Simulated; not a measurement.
# F6CdTi, r2SCAN +U: a self-consistent calculation at fixed positions

Program: an electronic-structure code (development build), plane waves with its own PAW datasets. The cell matches entry 1527894 of the Crystallography Open Database, at 1.010 times its volume per atom.

## Input

Lengths are in Å, energies in eV and positions fractional. Keys for the starting density, mixing and convergence are left out.

```yaml
crystal:
  lattice:
    - [2.68856098, 1.55224269, 4.74510949]
    - [-2.68856098, 1.55224269, 4.74510949]
    - [0.0, -3.10448537, 4.74510949]
  atoms:
    - { symbol: F, position: [0.385, 0.785, 0.04] }
    - { symbol: F, position: [0.04, 0.385, 0.785] }
    - { symbol: F, position: [0.785, 0.04, 0.385] }
    - { symbol: F, position: [0.615, 0.215, 0.96] }
    - { symbol: F, position: [0.96, 0.615, 0.215] }
    - { symbol: F, position: [0.215, 0.96, 0.615] }
    - { symbol: Cd, position: [0.0, 0.0, 0.0] }
    - { symbol: Ti, position: [0.5, 0.5, 0.5] }
kpoints:
  mp_grid: { grid: [4, 4, 4], shift: [0.0, 0.0, 0.0] }
magnetization:
  spin_polarized: true
scf:
  occupations: { method: fermi_dirac }
hamiltonian:
  pseudopotentials: { kind: paw }
  xc: r2scan
  hubbard:
    projectors: all-electron-ortho-atomic
    sites: [{ species: Ti, l: d, u_eff: 1.78 }]
basis:
  ecutwfc: 500
```

## Result

- Free energy: -15627.1160 eV per cell, -1953.3895 eV per atom (its zero depends on the PAW datasets)
- Energy extrapolated to zero smearing: -15627.0716 eV per cell
- Valence electrons: 74
- k-points at the start of the run: 36 (the crystal's symmetry wasn't imposed)
- Spin: collinear
- Total spin moment of the cell: about 0.0 μB

Electrons near each atom are the smooth valence density's integral over a sphere (radii in Å: F 0.96, Cd 1.40, Ti 1.40). The spheres may overlap, only waves up to 11 Å⁻¹ are summed, and the values aren't ionic charges. The spin moments are the program's own, from other spheres that don't overlap.

| Atom | Electrons | Spin moment, μB |
|---|---|---|
| F 1 | 6.73 | -0.16 |
| F 2 | 6.73 | -0.15 |
| F 3 | 6.73 | -0.14 |
| F 4 | 6.73 | -0.16 |
| F 5 | 6.73 | -0.15 |
| F 6 | 6.73 | -0.14 |
| Cd 7 | 20.17 | -0.41 |
| Ti 8 | 9.92 | 1.11 |

Eigenvalues of the Hubbard occupation matrices (spin up; spin down):

- Ti 8 3d: 0.04 0.09 0.12 0.39 0.97; 0.03 0.03 0.03 0.10 0.10

Long-wave Fourier components of the smooth valence density, as its integral over the cell times exp(-iG·r), in electrons:

| h k l | d, Å | Re | Im |
|---|---|---|---|
| 1 1 1 | 4.745 | 17.1 | 0.00 |
| 0 0 1 | 4.426 | 12.9 | 0.00 |
| 1 0 0 | 4.426 | 12.9 | 0.00 |
| 0 1 0 | 4.426 | 12.9 | 0.00 |
| 1 1 0 | 3.897 | 24.0 | 0.00 |
| 1 0 1 | 3.897 | 24.0 | 0.00 |
| 0 1 1 | 3.897 | 24.0 | 0.00 |
| 1 1 2 | 2.828 | 21.3 | 0.00 |
| 2 1 1 | 2.828 | 21.4 | 0.00 |
| 1 2 1 | 2.828 | 21.5 | 0.00 |
| 0 1 -1 | 2.689 | 4.45 | 0.00 |
| 1 0 -1 | 2.689 | 4.40 | 0.00 |
| 1 -1 0 | 2.689 | 4.46 | 0.00 |
| 2 2 1 | 2.429 | 1.34 | 0.00 |

This state isn't known to be the ground state.
